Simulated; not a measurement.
# OsHf, PBE: a self-consistent calculation at fixed positions

Program: an electronic-structure code (development build), plane waves with its own PAW datasets. The cell is a known structure type with other elements put in, at an estimated volume. It was generated, and needn't be a real material.

## Input

Lengths are in Å, energies in eV and positions fractional. Keys for the starting density, mixing and convergence are left out.

```yaml
crystal:
  lattice:
    - [0.0, 2.428957, 2.428957]
    - [2.428957, 0.0, 2.428957]
    - [2.428957, 2.428957, 0.0]
  atoms:
    - { symbol: Os, position: [0.5, 0.5, 0.5] }
    - { symbol: Hf, position: [0.0, 0.0, 0.0] }
kpoints:
  mp_grid: { grid: [6, 6, 6], shift: [0.0, 0.0, 0.0] }
magnetization:
  spin_polarized: false
scf:
  occupations: { method: fermi_dirac }
  lower_state_search: "off"
hamiltonian:
  pseudopotentials: { kind: paw }
  xc: pbe
basis:
  ecutwfc: 420
```

## Result

- Free energy: -27102.7132 eV per cell, -13551.3566 eV per atom (its zero depends on the PAW datasets)
- Energy extrapolated to zero smearing: -27102.6930 eV per cell
- Valence electrons: 42
- k-points at the start of the run: 16
- Spin: not polarised

Electrons near each atom are the smooth valence density's integral over a sphere (radii in Å: Os 1.40, Hf 1.40). The spheres may overlap, only waves up to 11 Å⁻¹ are summed, and the values aren't ionic charges.

| Atom | Electrons |
|---|---|
| Os 1 | 15.86 |
| Hf 2 | 25.24 |

Long-wave Fourier components of the smooth valence density, as its integral over the cell times exp(-iG·r), in electrons:

| h k l | d, Å | Re | Im |
|---|---|---|---|
| 0 0 1 | 2.805 | 8.13 | 0.00 |
| 0 1 0 | 2.805 | 8.13 | 0.00 |
| 1 0 0 | 2.805 | 8.13 | 0.00 |
| 1 1 1 | 2.805 | 8.13 | 0.00 |
| 0 1 1 | 2.429 | 22.0 | 0.00 |
| 1 0 1 | 2.429 | 22.0 | 0.00 |
| 1 1 0 | 2.429 | 22.0 | 0.00 |
| 1 2 1 | 1.718 | 13.6 | 0.00 |
| 2 1 1 | 1.718 | 13.6 | 0.00 |
| 0 1 -1 | 1.718 | 13.6 | 0.00 |
| 1 0 -1 | 1.718 | 13.6 | 0.00 |
| 1 1 2 | 1.718 | 13.6 | 0.00 |
| 1 -1 0 | 1.718 | 13.6 | 0.00 |
| 0 1 2 | 1.465 | 5.08 | 0.00 |

This state isn't known to be the ground state.
